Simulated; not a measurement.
# N4C4Na4S4, a composed functional: a self-consistent calculation at fixed positions

Program: an electronic-structure code (development build), plane waves with its own PAW datasets. The cell is a known structure type with other elements put in, at an estimated volume, with no exact symmetry. It was generated, and needn't be a real material.

## Input

Lengths are in Å, energies in eV and positions fractional. Keys for the starting density, mixing and convergence are left out.

```yaml
crystal:
  lattice:
    - [3.91574609, 0.00503692, 0.00490074]
    - [0.00699125, 5.4181286, -0.01963873]
    - [0.01612571, -0.04654903, 12.77227028]
  atoms:
    - { symbol: "N", position: [0.256744, 0.706334, 0.060075] }
    - { symbol: "N", position: [0.264094, 0.775495, 0.556461] }
    - { symbol: "N", position: [0.75372, 0.307249, 0.934199] }
    - { symbol: "N", position: [0.761158, 0.199582, 0.437333] }
    - { symbol: C, position: [0.245104, 0.87945, 0.110852] }
    - { symbol: C, position: [0.267587, 0.614927, 0.614153] }
    - { symbol: C, position: [0.734001, 0.098672, 0.877447] }
    - { symbol: C, position: [0.749715, 0.390872, 0.382669] }
    - { symbol: Na, position: [0.251855, 0.934867, 0.392812] }
    - { symbol: Na, position: [0.22111, 0.553756, 0.902962] }
    - { symbol: Na, position: [0.753071, 0.045382, 0.605842] }
    - { symbol: Na, position: [0.745147, 0.452777, 0.107812] }
    - { symbol: S, position: [0.235032, 0.116726, 0.188059] }
    - { symbol: S, position: [0.261774, 0.36562, 0.691156] }
    - { symbol: S, position: [0.75356, 0.873392, 0.819984] }
    - { symbol: S, position: [0.753974, 0.608475, 0.320978] }
kpoints:
  mp_grid: { grid: [5, 4, 2], shift: [0.0, 0.0, 0.5] }
magnetization:
  spin_polarized: false
scf:
  occupations: { method: fermi_dirac }
  lower_state_search: "off"
hamiltonian:
  pseudopotentials: { kind: paw }
  xc: { exchange: slater, correlation: pbe }
basis:
  ecutwfc: 420
```

## Result

- Free energy: -11651.4308 eV per cell, -728.2144 eV per atom (its zero depends on the PAW datasets)
- Energy extrapolated to zero smearing: -11651.4308 eV per cell
- Valence electrons: 96
- k-points at the start of the run: 20
- Spin: not polarised

Electrons near each atom are the smooth valence density's integral over a sphere (radii in Å: N 1.02, C 1.06, Na 1.40, S 1.32). The spheres may overlap, only waves up to 11 Å⁻¹ are summed, and the values aren't ionic charges.

| Atom | Electrons |
|---|---|
| N 1 | 5.41 |
| N 2 | 5.37 |
| N 3 | 4.95 |
| N 4 | 5.12 |
| C 5 | 5.00 |
| C 6 | 4.87 |
| C 7 | 4.70 |
| C 8 | 4.96 |
| Na 9 | 8.43 |
| Na 10 | 8.51 |
| Na 11 | 8.38 |
| Na 12 | 8.38 |
| S 13 | 5.67 |
| S 14 | 5.55 |
| S 15 | 6.08 |
| S 16 | 6.10 |

Long-wave Fourier components of the smooth valence density, as its integral over the cell times exp(-iG·r), in electrons:

| h k l | d, Å | Re | Im |
|---|---|---|---|
| 0 0 1 | 12.772 | 0.23 | -0.33 |
| 0 0 2 | 6.386 | 9.71 | 1.21 |
| 0 1 0 | 5.418 | -0.83 | 1.37 |
| 0 1 -1 | 5.001 | -16.0 | -0.50 |
| 0 1 1 | 4.975 | -15.1 | 0.60 |
| 0 0 3 | 4.257 | 0.47 | 0.02 |
| 0 1 -2 | 4.146 | -2.12 | 2.28 |
| 0 1 2 | 4.117 | -0.18 | 2.08 |
| 1 0 0 | 3.916 | 0.74 | 0.22 |
| 1 0 1 | 3.746 | 0.63 | -0.56 |
| 1 0 -1 | 3.741 | 1.69 | -0.39 |
| 0 1 -3 | 3.359 | -4.34 | 0.56 |
| 1 0 2 | 3.342 | -1.97 | 0.64 |
| 0 1 3 | 3.336 | -4.08 | 0.14 |

This state isn't known to be the ground state.
